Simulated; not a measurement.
# Be2Lu2Si2, PBE: a self-consistent calculation at fixed positions

Program: an electronic-structure code (development build), plane waves with its own PAW datasets. The cell is a known structure type with other elements put in, then strained and with its atoms displaced. It was generated, and needn't be a real material.

## Input

Lengths are in Å, energies in eV and positions fractional. Keys for the starting density, mixing and convergence are left out.

```yaml
crystal:
  lattice:
    - [0.061185, 3.601818, 0.011648]
    - [3.857323, 0.061185, 0.009629]
    - [1.941566, 1.810103, -7.170071]
  atoms:
    - { symbol: Be, position: [0.556114, 0.058035, 0.971946] }
    - { symbol: Be, position: [0.97931, 0.505916, 0.001032] }
    - { symbol: Lu, position: [0.18197, 0.243728, 0.334385] }
    - { symbol: Lu, position: [0.679898, 0.692657, 0.65835] }
    - { symbol: Si, position: [0.212818, 0.140039, 0.728114] }
    - { symbol: Si, position: [0.869559, 0.784808, 0.29075] }
kpoints:
  mp_grid: { grid: [5, 5, 3], shift: [0.0, 0.0, 0.0] }
magnetization:
  spin_polarized: false
scf:
  occupations: { method: fermi_dirac }
  lower_state_search: "off"
hamiltonian:
  pseudopotentials: { kind: paw }
  xc: pbe
basis:
  ecutwfc: 420
```

## Result

- Free energy: -30920.2088 eV per cell, -5153.3681 eV per atom (its zero depends on the PAW datasets)
- Energy extrapolated to zero smearing: -30920.1746 eV per cell
- Valence electrons: 62
- k-points at the start of the run: 38
- Spin: not polarised

Electrons near each atom are the smooth valence density's integral over a sphere (radii in Å: Be 1.31, Lu 1.40, Si 1.40). The spheres may overlap, only waves up to 11 Å⁻¹ are summed, and the values aren't ionic charges.

| Atom | Electrons |
|---|---|
| Be 1 | 1.62 |
| Be 2 | 1.56 |
| Lu 3 | 23.38 |
| Lu 4 | 23.24 |
| Si 5 | 3.57 |
| Si 6 | 3.80 |

Long-wave Fourier components of the smooth valence density, as its integral over the cell times exp(-iG·r), in electrons:

| h k l | d, Å | Re | Im |
|---|---|---|---|
| 0 0 1 | 7.181 | -22.3 | -0.21 |
| 0 1 0 | 3.728 | -4.56 | -1.13 |
| 0 1 1 | 3.719 | -25.6 | -6.07 |
| 0 0 2 | 3.590 | -18.5 | -0.08 |
| 1 0 0 | 3.497 | 1.33 | -0.14 |
| 1 0 1 | 3.487 | -26.1 | -14.6 |
| 0 1 -1 | 3.010 | 29.2 | 4.65 |
| 0 1 2 | 2.996 | 30.1 | 7.80 |
| 1 0 -1 | 2.886 | 24.5 | 12.3 |
| 1 0 2 | 2.869 | 25.1 | 14.5 |
| 1 1 1 | 2.676 | 17.4 | 12.8 |
| 1 -1 0 | 2.589 | 30.4 | 6.37 |
| 1 1 0 | 2.514 | -25.3 | -17.6 |
| 1 1 2 | 2.501 | 6.58 | 5.67 |

This state isn't known to be the ground state.
